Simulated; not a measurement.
# In2Yb2, PBE: a self-consistent calculation at fixed positions

Program: an electronic-structure code (development build), plane waves with its own PAW datasets. The cell is a slab in vacuum. It was generated, and needn't be a real material.

## Input

Lengths are in Å, energies in eV and positions fractional. Keys for the starting density, mixing and convergence are left out.

```yaml
crystal:
  lattice:
    - [5.474876, 0.0, 0.0]
    - [-2.905359, -4.865814, 0.0]
    - [0.0, 0.0, 20.36037905]
  atoms:
    - { symbol: In, position: [0.22942, 0.760804, 0.46723079] }
    - { symbol: In, position: [0.562713, 0.357921, 0.58252251] }
    - { symbol: Yb, position: [0.577011, 0.452334, 0.41747749] }
    - { symbol: Yb, position: [0.903741, 0.080539, 0.53417007] }
kpoints:
  mp_grid: { grid: [4, 4, 1], shift: [0.0, 0.5, 0.0] }
magnetization:
  spin_polarized: false
scf:
  occupations: { method: fermi_dirac }
  lower_state_search: "off"
hamiltonian:
  pseudopotentials: { kind: paw }
  xc: pbe
efield:
  axis: 3
  dipole_correction: true
basis:
  ecutwfc: 420
```

## Result

- Free energy: -38784.8041 eV per cell, -9696.2010 eV per atom (its zero depends on the PAW datasets)
- Energy extrapolated to zero smearing: -38784.7026 eV per cell
- Valence electrons: 74
- k-points at the start of the run: 8
- Spin: not polarised

Electrons near each atom are the smooth valence density's integral over a sphere (radii in Å: In 1.40, Yb 1.40). The spheres may overlap, only waves up to 11 Å⁻¹ are summed, and the values aren't ionic charges.

| Atom | Electrons |
|---|---|
| In 1 | 11.40 |
| In 2 | 11.36 |
| Yb 3 | 21.94 |
| Yb 4 | 21.94 |

Long-wave Fourier components of the smooth valence density, as the integral over the cell of the density times exp(-iG·r), in electrons:

| h k l | d, Å | Re | Im |
|---|---|---|---|
| 0 0 1 | 20.360 | -67.5 | -2.94 |
| 0 0 2 | 10.180 | 50.2 | 4.57 |
| 0 0 3 | 6.787 | -27.5 | -4.01 |
| 0 0 4 | 5.090 | 5.78 | 1.12 |
| 0 1 0 | 4.866 | -7.37 | -13.3 |
| 1 -1 0 | 4.841 | 15.8 | -8.00 |
| 0 1 1 | 4.732 | 9.57 | 21.2 |
| 0 1 -1 | 4.732 | -0.78 | 1.65 |
| 1 -1 1 | 4.710 | -19.8 | 3.53 |
| 1 -1 -1 | 4.710 | -7.25 | 6.79 |
| 1 0 0 | 4.701 | -9.23 | 14.3 |
| 1 0 1 | 4.580 | 4.27 | -5.28 |
| 1 0 -1 | 4.580 | 7.83 | -19.7 |
| 0 1 2 | 4.390 | -6.08 | -23.9 |

This state isn't known to be the ground state.
